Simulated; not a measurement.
# Rb2O4Yb2Br4Os, a composed functional: a self-consistent calculation at fixed positions

Program: an electronic-structure code (development build), plane waves with its own PAW datasets. The cell is a stack of two films. It was generated, and needn't be a real material.

## Input

Lengths are in Å, energies in eV and positions fractional. Keys for the starting density, mixing and convergence are left out.

```yaml
crystal:
  lattice:
    - [6.644693, 0.029737, 0.016632]
    - [-2.169122, -6.910252, -0.044853]
    - [0.017342, 0.040719, 6.967782]
  atoms:
    - { symbol: Rb, position: [0.019369, 0.454266, 0.111686] }
    - { symbol: Rb, position: [0.526276, 0.458565, 0.32885] }
    - { symbol: O, position: [0.246457, 0.128011, 0.117496] }
    - { symbol: O, position: [0.74258, 0.128993, 0.327653] }
    - { symbol: O, position: [0.798055, 0.790988, 0.109195] }
    - { symbol: O, position: [0.305855, 0.797151, 0.326454] }
    - { symbol: Yb, position: [0.52804, 0.961538, 0.107722] }
    - { symbol: Yb, position: [0.029121, 0.954003, 0.325903] }
    - { symbol: Br, position: [0.662025, 0.841009, 0.673856] }
    - { symbol: Br, position: [0.217575, 0.277495, 0.793429] }
    - { symbol: Os, position: [0.430152, 0.050584, 0.740159] }
    - { symbol: Br, position: [0.718589, 0.340151, 0.72757] }
    - { symbol: Br, position: [0.155219, 0.772409, 0.733184] }
kpoints:
  mp_grid: { grid: [3, 3, 3], shift: [0.0, 0.5, 0.5] }
magnetization:
  spin_polarized: false
scf:
  occupations: { method: fermi_dirac, width: 0.0134 }
  lower_state_search: "off"
hamiltonian:
  pseudopotentials: { kind: paw }
  xc: { exchange: rpbe, correlation: vwn5 }
basis:
  ecutwfc: 420
```

## Result

- Free energy: -59530.2629 eV per cell, -4579.2510 eV per atom (its zero depends on the PAW datasets)
- Energy extrapolated to zero smearing: -59530.2525 eV per cell
- Valence electrons: 134
- k-points at the start of the run: 14
- Spin: not polarised

Electrons near each atom are the smooth valence density's integral over a sphere (radii in Å: Rb 1.40, O 0.95, Yb 1.40, Br 1.40, Os 1.40). The spheres may overlap, only waves up to 11 Å⁻¹ are summed, and the values aren't ionic charges.

| Atom | Electrons |
|---|---|
| Rb 1 | 7.50 |
| Rb 2 | 7.48 |
| O 3 | 5.55 |
| O 4 | 5.54 |
| O 5 | 5.54 |
| O 6 | 5.55 |
| Yb 7 | 22.08 |
| Yb 8 | 22.02 |
| Br 9 | 6.12 |
| Br 10 | 6.13 |
| Os 11 | 14.89 |
| Br 12 | 6.23 |
| Br 13 | 6.27 |

Long-wave Fourier components of the smooth valence density, as its integral over the cell times exp(-iG·r), in electrons:

| h k l | d, Å | Re | Im |
|---|---|---|---|
| 0 0 1 | 6.967 | 9.13 | -25.5 |
| 0 1 0 | 6.900 | 52.3 | 5.81 |
| 1 0 0 | 6.331 | -12.8 | -5.35 |
| 1 -1 0 | 5.586 | -10.9 | -10.7 |
| 0 1 -1 | 4.931 | -7.50 | 15.0 |
| 0 1 1 | 4.875 | 15.8 | -18.5 |
| 1 0 1 | 4.689 | -7.40 | -13.6 |
| 1 0 -1 | 4.683 | -16.8 | 13.7 |
| 1 -1 1 | 4.381 | -8.97 | -4.42 |
| 1 -1 -1 | 4.336 | -21.5 | 20.6 |
| 1 1 0 | 4.087 | -12.4 | -1.05 |
| 1 1 -1 | 3.535 | -38.9 | 14.4 |
| 1 1 1 | 3.516 | -35.4 | -21.2 |
| 1 -2 0 | 3.510 | -3.93 | -5.83 |

This state isn't known to be the ground state.
